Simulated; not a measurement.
# Dy2Ru2Ca2O2, PBE: a self-consistent calculation at fixed positions

Program: an electronic-structure code (development build), plane waves with its own PAW datasets. The cell is a known structure type with other elements put in, at an estimated volume. It was generated, and needn't be a real material.

## Input

Lengths are in Å, energies in eV and positions fractional. Keys for the starting density, mixing and convergence are left out.

```yaml
crystal:
  lattice:
    - [4.167684, 0.0, 0.0]
    - [0.0, 4.154808, 0.0]
    - [0.0, 0.0, 8.298224]
  atoms:
    - { symbol: Dy, position: [0.25, 0.25, 0.13183] }
    - { symbol: Dy, position: [0.75, 0.75, 0.86817] }
    - { symbol: Ru, position: [0.75, 0.25, 0.5007] }
    - { symbol: Ru, position: [0.25, 0.75, 0.4993] }
    - { symbol: Ca, position: [0.25, 0.25, 0.6682] }
    - { symbol: Ca, position: [0.75, 0.75, 0.3318] }
    - { symbol: O, position: [0.75, 0.25, 0.991] }
    - { symbol: O, position: [0.25, 0.75, 0.009] }
kpoints:
  mp_grid: { grid: [4, 4, 2], shift: [0.0, 0.0, 0.5] }
magnetization:
  spin_polarized: false
scf:
  occupations: { method: fermi_dirac }
  lower_state_search: "off"
hamiltonian:
  pseudopotentials: { kind: paw }
  xc: pbe
basis:
  ecutwfc: 420
```

## Result

- Free energy: -37731.1000 eV per cell, -4716.3875 eV per atom (its zero depends on the PAW datasets)
- Energy extrapolated to zero smearing: -37730.2681 eV per cell
- Valence electrons: 104
- k-points at the start of the run: 9
- Spin: not polarised

Electrons near each atom are the smooth valence density's integral over a sphere (radii in Å: Dy 1.40, Ru 1.40, Ca 1.40, O 0.95). The spheres may overlap, only waves up to 11 Å⁻¹ are summed, and the values aren't ionic charges.

| Atom | Electrons |
|---|---|
| Dy 1 | 17.95 |
| Dy 2 | 17.95 |
| Ru 3 | 15.28 |
| Ru 4 | 15.28 |
| Ca 5 | 9.16 |
| Ca 6 | 9.16 |
| O 7 | 5.64 |
| O 8 | 5.64 |

Long-wave Fourier components of the smooth valence density, as its integral over the cell times exp(-iG·r), in electrons:

| h k l | d, Å | Re | Im |
|---|---|---|---|
| 0 0 1 | 8.298 | -2.26 | 0.00 |
| 0 0 2 | 4.149 | 25.0 | 0.00 |
| 1 0 1 | 3.724 | -10.5 | 0.00 |
| 1 0 -1 | 3.724 | 10.5 | 0.00 |
| 0 1 1 | 3.715 | -9.14 | 0.00 |
| 0 1 -1 | 3.715 | 9.14 | 0.00 |
| 1 1 0 | 2.942 | -8.09 | 0.00 |
| 1 -1 0 | 2.942 | 8.09 | 0.00 |
| 1 0 2 | 2.940 | -35.4 | 0.00 |
| 1 0 -2 | 2.940 | 35.4 | 0.00 |
| 0 1 2 | 2.936 | -33.6 | 0.00 |
| 0 1 -2 | 2.936 | 33.6 | 0.00 |
| 1 1 1 | 2.773 | -20.4 | 0.00 |
| 1 1 -1 | 2.773 | -20.4 | 0.00 |

This state isn't known to be the ground state.
